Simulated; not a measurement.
# NiCr, PBE with spin-orbit coupling: a self-consistent calculation at fixed positions

Program: an electronic-structure code (development build), plane waves with its own PAW datasets. The cell is a known structure type with other elements put in, at an estimated volume. It was generated, and needn't be a real material.

## Input

Lengths are in Å, energies in eV and positions fractional. Keys for the starting density, mixing and convergence are left out.

```yaml
crystal:
  lattice:
    - [2.60914746, 0.0, 0.0]
    - [-1.30457373, 2.25958798, 0.0]
    - [0.0, 0.0, 4.22681889]
  atoms:
    - { symbol: Ni, position: [0.333333333, 0.666666667, 0.25], spin: 1.92, spin_axis: [0.0, 0.0, 1.0] }
    - { symbol: Cr, position: [0.666666667, 0.333333333, 0.75], spin: 2.87, spin_axis: [0.49303, 0.0, -0.87001] }
kpoints:
  mp_grid: { grid: [8, 8, 4], shift: [0.0, 0.0, 0.0] }
magnetization:
  noncollinear: true
  spin_orbit: true
scf:
  occupations: { method: fermi_dirac, width: 0.1321 }
hamiltonian:
  pseudopotentials: { kind: paw_fr }
  xc: pbe
basis:
  ecutwfc: 420
```

## Result

The moments were held by a constraint that the input above leaves out: spin_locking {"lock_directions": true}.

- Free energy: -9217.5730 eV per cell, -4608.7865 eV per atom (its zero depends on the PAW datasets)
- Energy extrapolated to zero smearing: -9217.4837 eV per cell
- Valence electrons: 32
- k-points at the start of the run: 144
- Spin: spinor wavefunctions, with every site's spin moment under 0.01 μB

Electrons near each atom are the smooth valence density's integral over a sphere (radii in Å: Ni 1.38, Cr 1.40). The spheres may overlap, only waves up to 11 Å⁻¹ are summed, and the values aren't ionic charges.

| Atom | Electrons |
|---|---|
| Ni 1 | 17.79 |
| Cr 2 | 13.61 |

Long-wave Fourier components of the smooth valence density, as its integral over the cell times exp(-iG·r), in electrons:

| h k l | d, Å | Re | Im |
|---|---|---|---|
| 0 0 1 | 4.227 | 0.00 | -4.22 |
| 1 0 0 | 2.260 | -9.42 | -3.53 |
| 1 -1 0 | 2.260 | -9.42 | 3.53 |
| 0 1 0 | 2.260 | -9.42 | 3.53 |
| 0 0 2 | 2.113 | -17.9 | 0.00 |
| 1 0 1 | 1.993 | -14.6 | 1.95 |
| 1 0 -1 | 1.993 | 14.6 | -1.95 |
| 1 -1 1 | 1.993 | 14.6 | 1.95 |
| 1 -1 -1 | 1.993 | -14.6 | -1.95 |
| 0 1 1 | 1.993 | 14.6 | 1.95 |
| 0 1 -1 | 1.993 | -14.6 | -1.95 |
| 1 0 2 | 1.544 | 6.40 | 2.93 |
| 1 0 -2 | 1.544 | 6.40 | 2.93 |
| 1 -1 2 | 1.544 | 6.40 | -2.93 |
